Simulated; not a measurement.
# Rb2Pa2F12, a composed functional: a self-consistent calculation at fixed positions

Program: an electronic-structure code (development build), plane waves with its own PAW datasets. The cell is disordered. It was generated, and needn't be a real material.

## Input

Lengths are in Å, energies in eV and positions fractional. Keys for the starting density, mixing and convergence are left out.

```yaml
crystal:
  lattice:
    - [7.597057, 0.052447, -0.670828]
    - [-0.884177, 7.845133, -1.657709]
    - [0.507944, -0.539076, 5.277997]
  atoms:
    - { symbol: Rb, position: [0.704237, 0.458851, 0.39205] }
    - { symbol: Rb, position: [0.205579, 0.932615, 0.130881] }
    - { symbol: Pa, position: [0.21619, 0.552701, 0.448983] }
    - { symbol: Pa, position: [0.941791, 0.188032, 0.759415] }
    - { symbol: F, position: [0.009356, 0.835794, 0.597837] }
    - { symbol: F, position: [0.576696, 0.850169, 0.148403] }
    - { symbol: F, position: [0.767903, 0.846112, 0.601894] }
    - { symbol: F, position: [0.843083, 0.753913, 0.857066] }
    - { symbol: F, position: [0.751813, 0.972978, 0.018266] }
    - { symbol: F, position: [0.111129, 0.529516, 0.938809] }
    - { symbol: F, position: [0.823722, 0.893941, 0.289915] }
    - { symbol: F, position: [0.327897, 0.061495, 0.69093] }
    - { symbol: F, position: [0.285314, 0.253776, 0.588563] }
    - { symbol: F, position: [0.513211, 0.191699, 0.595255] }
    - { symbol: F, position: [0.922951, 0.649628, 0.093506] }
    - { symbol: F, position: [0.52193, 0.60942, 0.032094] }
kpoints:
  mp_grid: { grid: [3, 3, 4], shift: [0.0, 0.5, 0.5] }
magnetization:
  spin_polarized: false
scf:
  occupations: { method: fermi_dirac }
  lower_state_search: "off"
hamiltonian:
  pseudopotentials: { kind: paw }
  xc:
    exchange: { pbe: { weight: 1.0, kappa: 1.256, mu: 0.1408 } }
    correlation: pbe
basis:
  ecutwfc: 420
```

## Result

- Free energy: -43022.0151 eV per cell, -2688.8759 eV per atom (its zero depends on the PAW datasets)
- Energy extrapolated to zero smearing: -43021.5079 eV per cell
- Valence electrons: 128
- k-points at the start of the run: 18
- Spin: not polarised

Electrons near each atom are the smooth valence density's integral over a sphere (radii in Å: Rb 1.40, Pa 1.40, F 0.96). The spheres may overlap, only waves up to 11 Å⁻¹ are summed, and the values aren't ionic charges.

| Atom | Electrons |
|---|---|
| Rb 1 | 7.46 |
| Rb 2 | 7.46 |
| Pa 3 | 9.45 |
| Pa 4 | 9.39 |
| F 5 | 6.62 |
| F 6 | 6.48 |
| F 7 | 6.52 |
| F 8 | 6.51 |
| F 9 | 6.53 |
| F 10 | 6.63 |
| F 11 | 6.50 |
| F 12 | 6.57 |
| F 13 | 6.59 |
| F 14 | 6.56 |
| F 15 | 6.58 |
| F 16 | 6.53 |

Long-wave Fourier components of the smooth valence density, as the integral over the cell of the density times exp(-iG·r), in electrons:

| h k l | d, Å | Re | Im |
|---|---|---|---|
| 0 1 0 | 7.635 | 9.95 | 19.2 |
| 1 0 0 | 7.598 | 13.3 | 9.10 |
| 1 -1 0 | 5.635 | 17.0 | -1.05 |
| 1 1 0 | 5.167 | -19.1 | 21.5 |
| 0 0 1 | 5.062 | -1.44 | 8.00 |
| 0 1 -1 | 5.000 | -18.3 | 11.1 |
| 1 0 -1 | 4.253 | -2.82 | 2.70 |
| 1 -1 1 | 4.249 | 0.21 | 17.8 |
| 1 0 1 | 4.174 | 11.0 | 17.3 |
| 1 1 -1 | 4.109 | 2.19 | -4.26 |
| 0 2 0 | 3.817 | 1.96 | 1.10 |
| 2 0 0 | 3.799 | -10.6 | 5.58 |
| 0 1 1 | 3.717 | 13.7 | 25.0 |
| 0 2 -1 | 3.645 | -3.25 | 9.18 |

This state isn't known to be the ground state.
